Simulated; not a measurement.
# Tl4S4, PBE: a self-consistent calculation at fixed positions

Program: an electronic-structure code (development build), plane waves with its own PAW datasets. The cell is a known structure type with other elements put in, then strained and with its atoms displaced. It was generated, and needn't be a real material.

## Input

Lengths are in Å, energies in eV and positions fractional. Keys for the starting density, mixing and convergence are left out.

```yaml
crystal:
  lattice:
    - [2.088767, 3.719005, 0.060341]
    - [-1.90094, 3.610563, 0.0539]
    - [0.022967, 0.235201, 14.558697]
  atoms:
    - { symbol: Tl, position: [0.339622, 0.335609, 0.10222] }
    - { symbol: Tl, position: [0.680803, 0.66171, 0.594186] }
    - { symbol: Tl, position: [0.313077, 0.375023, 0.399395] }
    - { symbol: Tl, position: [0.661187, 0.669724, 0.892202] }
    - { symbol: S, position: [0.96171, 0.056646, 0.996701] }
    - { symbol: S, position: [0.00629, 0.006717, 0.507391] }
    - { symbol: S, position: [0.654004, 0.681339, 0.25472] }
    - { symbol: S, position: [0.314011, 0.333968, 0.751144] }
kpoints:
  mp_grid: { grid: [5, 5, 2], shift: [0.5, 0.0, 0.0] }
magnetization:
  spin_polarized: false
scf:
  occupations: { method: fermi_dirac, width: 0.0764 }
  lower_state_search: "off"
hamiltonian:
  pseudopotentials: { kind: paw }
  xc: pbe
basis:
  ecutwfc: 420
```

## Result

- Free energy: -49384.7097 eV per cell, -6173.0887 eV per atom (its zero depends on the PAW datasets)
- Energy extrapolated to zero smearing: -49384.6793 eV per cell
- Valence electrons: 76
- k-points at the start of the run: 26
- Spin: not polarised

Electrons near each atom are the smooth valence density's integral over a sphere (radii in Å: Tl 1.40, S 1.32). The spheres may overlap, only waves up to 11 Å⁻¹ are summed, and the values aren't ionic charges.

| Atom | Electrons |
|---|---|
| Tl 1 | 11.17 |
| Tl 2 | 11.22 |
| Tl 3 | 11.18 |
| Tl 4 | 11.17 |
| S 5 | 5.26 |
| S 6 | 5.31 |
| S 7 | 5.00 |
| S 8 | 5.00 |

Long-wave Fourier components of the smooth valence density, as its integral over the cell times exp(-iG·r), in electrons:

| h k l | d, Å | Re | Im |
|---|---|---|---|
| 0 0 1 | 14.553 | -0.83 | 0.32 |
| 0 0 2 | 7.277 | 13.1 | 0.63 |
| 0 0 3 | 4.851 | -2.31 | 0.76 |
| 1 1 0 | 3.659 | -12.3 | 0.00 |
| 0 0 4 | 3.638 | -13.2 | -2.89 |
| 1 0 0 | 3.580 | -11.7 | 0.21 |
| 1 1 1 | 3.576 | 11.6 | -1.16 |
| 1 1 -1 | 3.523 | -11.1 | 0.83 |
| 1 0 1 | 3.491 | -12.4 | 1.24 |
| 1 0 -1 | 3.463 | 9.45 | -0.02 |
| 0 1 0 | 3.425 | -14.1 | 0.11 |
| 0 1 1 | 3.344 | -8.00 | -1.18 |
| 0 1 -1 | 3.325 | 11.0 | -3.06 |
| 1 1 2 | 3.312 | 5.72 | 0.33 |

This state isn't known to be the ground state.
